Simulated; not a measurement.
# ReTi, PBE: a self-consistent calculation at fixed positions

Program: an electronic-structure code (development build), plane waves with its own PAW datasets. The cell matches entry 1523516 of the Crystallography Open Database, at 1.009 times its volume per atom.

## Input

Lengths are in Å, energies in eV and positions fractional. Keys for the starting density, mixing and convergence are left out.

```yaml
crystal:
  lattice:
    - [3.12772, 0.0, 0.0]
    - [0.0, 3.12772, 0.0]
    - [0.0, 0.0, 3.12772]
  atoms:
    - { symbol: Re, position: [0.0, 0.0, 0.0] }
    - { symbol: Ti, position: [0.5, 0.5, 0.5] }
kpoints:
  mp_grid: { grid: [6, 6, 6], shift: [0.5, 0.5, 0.5] }
magnetization:
  spin_polarized: false
scf:
  occupations: { method: gaussian, width: 0.0166 }
  lower_state_search: "off"
hamiltonian:
  pseudopotentials: { kind: paw }
  xc: pbe
basis:
  ecutwfc: 420
```

## Result

- Free energy: -13368.4989 eV per cell, -6684.2495 eV per atom (its zero depends on the PAW datasets)
- Energy extrapolated to zero smearing: -13368.4986 eV per cell
- Valence electrons: 27
- k-points at the start of the run: 10
- Spin: not polarised

Electrons near each atom are the smooth valence density's integral over a sphere (radii in Å: Re 1.40, Ti 1.40). The spheres may overlap, only waves up to 11 Å⁻¹ are summed, and the values aren't ionic charges.

| Atom | Electrons |
|---|---|
| Re 1 | 13.74 |
| Ti 2 | 11.33 |

Long-wave Fourier components of the smooth valence density, as its integral over the cell times exp(-iG·r), in electrons:

| h k l | d, Å | Re | Im |
|---|---|---|---|
| 0 0 1 | 3.128 | 1.03 | 0.00 |
| 0 1 0 | 3.128 | 1.03 | 0.00 |
| 1 0 0 | 3.128 | 1.03 | 0.00 |
| 0 1 1 | 2.212 | 10.8 | 0.00 |
| 0 1 -1 | 2.212 | 10.8 | 0.00 |
| 1 0 1 | 2.212 | 10.8 | 0.00 |
| 1 0 -1 | 2.212 | 10.8 | 0.00 |
| 1 1 0 | 2.212 | 10.8 | 0.00 |
| 1 -1 0 | 2.212 | 10.8 | 0.00 |
| 1 1 1 | 1.806 | -0.50 | 0.00 |
| 1 1 -1 | 1.806 | -0.50 | 0.00 |
| 1 -1 1 | 1.806 | -0.50 | 0.00 |
| 1 -1 -1 | 1.806 | -0.50 | 0.00 |
| 0 0 2 | 1.564 | 5.77 | 0.00 |

This state isn't known to be the ground state.
